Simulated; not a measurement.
# S4FeNi2, PBE with spin-orbit coupling: a self-consistent calculation at fixed positions

Program: an electronic-structure code (development build), plane waves with its own PAW datasets. The cell is a known structure type with other elements put in, at an estimated volume. It was generated, and needn't be a real material.

## Input

Lengths are in Å, energies in eV and positions fractional. Keys for the starting density, mixing and convergence are left out.

```yaml
crystal:
  lattice:
    - [0.0, 5.3222815, 0.0]
    - [5.3222815, 0.0, 0.0]
    - [2.66114075, 2.66114075, -4.9358332]
  atoms:
    - { symbol: S, position: [0.37, 0.38, 0.74] }
    - { symbol: S, position: [0.62, 0.11, 0.26] }
    - { symbol: S, position: [0.89, 0.88, 0.74] }
    - { symbol: S, position: [0.12, 0.63, 0.26] }
    - { symbol: Fe, position: [0.5, 0.5, 0.0], spin: 4, spin_axis: [-0.74088, 0.46792, -0.48182] }
    - { symbol: Ni, position: [0.75, 0.25, 0.5], spin: 2, spin_axis: [-0.74088, 0.46792, -0.48182] }
    - { symbol: Ni, position: [0.0, 0.0, 0.0], spin: 2, spin_axis: [-0.74088, 0.46792, -0.48182] }
kpoints:
  mp_grid: { grid: [4, 4, 4], shift: [0.0, 0.0, 0.5] }
magnetization:
  noncollinear: true
  spin_orbit: true
scf:
  occupations: { method: fermi_dirac }
hamiltonian:
  pseudopotentials: { kind: paw_fr }
  xc: pbe
basis:
  ecutwfc: 420
```

## Result

- Free energy: -19770.3961 eV per cell, -2824.3423 eV per atom (its zero depends on the PAW datasets)
- Energy extrapolated to zero smearing: -19770.2914 eV per cell
- Valence electrons: 76
- k-points at the start of the run: 64
- Spin: spinor wavefunctions
- Total spin moment of the cell: about (-0.8, 0.5, 0.0) μB

Electrons near each atom are the smooth valence density's integral over a sphere (radii in Å: S 1.32, Fe 1.40, Ni 1.38). The spheres may overlap, only waves up to 11 Å⁻¹ are summed, and the values aren't ionic charges. The spin moments are the program's own, under a smooth weight round each atom that overlaps its neighbours', so an atom can show some of a neighbour's spin and they needn't add up to the total.

| Atom | Electrons | Spin moment (x, y, z), μB |
|---|---|---|
| S 1 | 5.31 | 0.07, -0.04, 0.00 |
| S 2 | 5.31 | 0.07, -0.04, 0.00 |
| S 3 | 5.31 | 0.07, -0.04, 0.00 |
| S 4 | 5.31 | 0.07, -0.04, 0.00 |
| Fe 5 | 15.54 | -2.33, 1.48, -0.06 |
| Ni 6 | 17.72 | 0.61, -0.41, 0.01 |
| Ni 7 | 17.75 | 0.63, -0.37, 0.02 |

Long-wave Fourier components of the smooth valence density, as its integral over the cell times exp(-iG·r), in electrons:

| h k l | d, Å | Re | Im |
|---|---|---|---|
| 0 0 1 | 4.936 | 12.7 | 0.00 |
| 0 1 0 | 4.685 | 2.54 | -15.3 |
| 0 1 1 | 4.685 | 2.54 | 15.3 |
| 1 0 0 | 4.685 | 2.54 | 15.3 |
| 1 0 1 | 4.685 | 2.54 | -15.3 |
| 1 1 1 | 3.763 | 12.5 | 0.00 |
| 1 -1 0 | 3.763 | 12.5 | 0.00 |
| 1 1 0 | 2.993 | 38.3 | 10.2 |
| 1 1 2 | 2.993 | 38.3 | -10.2 |
| 1 -1 1 | 2.993 | 38.3 | 10.2 |
| 1 -1 -1 | 2.993 | 38.3 | -10.2 |
| 0 1 2 | 2.799 | 1.98 | -13.2 |
| 0 1 -1 | 2.799 | 1.98 | 13.2 |
| 1 0 2 | 2.799 | 1.98 | 13.2 |

This state isn't known to be the ground state.
